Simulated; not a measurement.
# Sc2Ru4, a composed functional: a self-consistent calculation at fixed positions

Program: an electronic-structure code (development build), plane waves with its own PAW datasets. The cell is a known structure type with other elements put in, then strained and with its atoms displaced. It was generated, and needn't be a real material.

## Input

Lengths are in Å, energies in eV and positions fractional. Keys for the starting density, mixing and convergence are left out.

```yaml
crystal:
  lattice:
    - [0.046847, 3.673328, 3.576744]
    - [3.655056, 0.094531, 3.52906]
    - [3.793777, 3.764365, -0.04419]
  atoms:
    - { symbol: Sc, position: [0.973582, 0.053404, 0.98219] }
    - { symbol: Sc, position: [0.222129, 0.223622, 0.266132] }
    - { symbol: Ru, position: [0.601798, 0.609205, 0.636849] }
    - { symbol: Ru, position: [0.117449, 0.603686, 0.672284] }
    - { symbol: Ru, position: [0.580547, 0.647919, 0.134224] }
    - { symbol: Ru, position: [0.631201, 0.117563, 0.60771] }
kpoints:
  mp_grid: { grid: [3, 3, 3], shift: [0, 0, 0] }
magnetization:
  spin_polarized: false
scf:
  occupations: { method: fermi_dirac }
hamiltonian:
  pseudopotentials: { kind: paw }
  xc:
    exchange: pbe
    correlation: pbe
    exx: { coeff: 0.102, omega: 0.2 }
basis:
  ecutwfc: 420
```

## Result

The hybrid ran on the mesh above. Its free energy and density were then corrected to a 4×5×4 mesh, by adding the change that a PBE run showed between the two meshes.

- Free energy: -27790.6590 eV per cell, -4631.7765 eV per atom (its zero depends on the PAW datasets)
- Valence electrons: 86
- k-points at the start of the run: 14
- Spin: not polarised

Electrons near each atom are the smooth valence density's integral over a sphere (radii in Å: Sc 1.40, Ru 1.40). The spheres may overlap, only waves up to 11 Å⁻¹ are summed, and the values aren't ionic charges.

| Atom | Electrons |
|---|---|
| Sc 1 | 9.63 |
| Sc 2 | 9.61 |
| Ru 3 | 15.43 |
| Ru 4 | 15.48 |
| Ru 5 | 15.36 |
| Ru 6 | 15.46 |

Long-wave Fourier components of the smooth valence density, as its integral over the cell times exp(-iG·r), in electrons:

| h k l | d, Å | Re | Im |
|---|---|---|---|
| 0 0 1 | 4.315 | -8.04 | 11.6 |
| 1 1 1 | 4.246 | -12.0 | -9.21 |
| 1 0 0 | 4.179 | -10.4 | 7.38 |
| 0 1 0 | 4.105 | -8.50 | 6.11 |
| 0 1 1 | 3.697 | -1.20 | -2.34 |
| 1 0 1 | 3.668 | 1.64 | 0.93 |
| 1 1 0 | 3.574 | 2.43 | -3.42 |
| 1 1 2 | 2.672 | 10.3 | -1.45 |
| 1 0 -1 | 2.603 | 11.3 | -3.19 |
| 2 1 1 | 2.562 | 10.1 | 4.23 |
| 0 1 -1 | 2.557 | 9.08 | 5.11 |
| 1 -1 0 | 2.541 | 9.28 | 7.75 |
| 1 2 1 | 2.538 | 10.1 | -3.84 |
| 0 1 2 | 2.268 | 19.3 | 8.64 |

This state isn't known to be the ground state.
